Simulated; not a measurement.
# TbGe6Cu6, BLYP: a self-consistent calculation at fixed positions

Program: an electronic-structure code (development build), plane waves with its own PAW datasets. The cell is a known structure type with other elements put in, then strained and with its atoms displaced. It was generated, and needn't be a real material.

## Input

Lengths are in Å, energies in eV and positions fractional. Keys for the starting density, mixing and convergence are left out.

```yaml
crystal:
  lattice:
    - [2.61279, 4.517624, 0.00011]
    - [-2.610538, 4.516323, 0.003468]
    - [-0.00548, 0.00337, 8.515876]
  atoms:
    - { symbol: Tb, position: [0.988485, 0.007982, 0.009862] }
    - { symbol: Ge, position: [0.348373, 0.355209, 0.491526] }
    - { symbol: Ge, position: [0.660885, 0.661046, 0.495998] }
    - { symbol: Ge, position: [0.330689, 0.331931, 0.999181] }
    - { symbol: Ge, position: [0.692053, 0.647969, 0.003002] }
    - { symbol: Ge, position: [0.010438, 0.008968, 0.678579] }
    - { symbol: Ge, position: [0.025488, 0.974553, 0.327412] }
    - { symbol: Cu, position: [0.48106, 0.518165, 0.76538] }
    - { symbol: Cu, position: [0.517055, 0.993052, 0.761941] }
    - { symbol: Cu, position: [0.960784, 0.520483, 0.760063] }
    - { symbol: Cu, position: [0.973228, 0.51256, 0.269014] }
    - { symbol: Cu, position: [0.503761, 0.016325, 0.253097] }
    - { symbol: Cu, position: [0.488371, 0.516252, 0.255384] }
kpoints:
  mp_grid: { grid: [4, 4, 2], shift: [0.0, 0.0, 0.0] }
magnetization:
  spin_polarized: false
scf:
  occupations: { method: fermi_dirac, width: 0.066 }
  lower_state_search: "off"
hamiltonian:
  pseudopotentials: { kind: paw }
  xc: blyp
basis:
  ecutwfc: 420
```

## Result

- Free energy: -75595.2181 eV per cell, -5815.0168 eV per atom (its zero depends on the PAW datasets)
- Energy extrapolated to zero smearing: -75595.0951 eV per cell
- Valence electrons: 217
- k-points at the start of the run: 20
- Spin: not polarised

Electrons near each atom are the smooth valence density's integral over a sphere (radii in Å: Tb 1.40, Ge 1.40, Cu 1.40). The spheres may overlap, only waves up to 11 Å⁻¹ are summed, and the values aren't ionic charges.

| Atom | Electrons |
|---|---|
| Tb 1 | 17.00 |
| Ge 2 | 12.92 |
| Ge 3 | 12.94 |
| Ge 4 | 13.12 |
| Ge 5 | 13.21 |
| Ge 6 | 12.86 |
| Ge 7 | 13.00 |
| Cu 8 | 18.75 |
| Cu 9 | 18.69 |
| Cu 10 | 18.75 |
| Cu 11 | 18.82 |
| Cu 12 | 18.77 |
| Cu 13 | 18.84 |

Long-wave Fourier components of the smooth valence density, as its integral over the cell times exp(-iG·r), in electrons:

| h k l | d, Å | Re | Im |
|---|---|---|---|
| 0 0 1 | 8.516 | 6.85 | -2.11 |
| 1 0 0 | 4.523 | -18.7 | 5.42 |
| 0 1 0 | 4.521 | -21.2 | 6.41 |
| 1 1 0 | 4.517 | -15.8 | -1.00 |
| 0 0 2 | 4.258 | -51.4 | 13.6 |
| 1 0 -1 | 3.996 | 6.87 | 2.33 |
| 0 1 1 | 3.996 | 4.08 | -2.36 |
| 1 0 1 | 3.993 | 1.44 | 2.42 |
| 1 1 1 | 3.992 | 3.55 | -0.06 |
| 0 1 -1 | 3.991 | 6.67 | -2.64 |
| 1 1 -1 | 3.989 | -0.95 | 1.02 |
| 0 1 2 | 3.102 | 4.88 | -14.8 |
| 1 0 -2 | 3.101 | 10.2 | 1.23 |
| 1 1 2 | 3.100 | 9.97 | -3.43 |

This state isn't known to be the ground state.
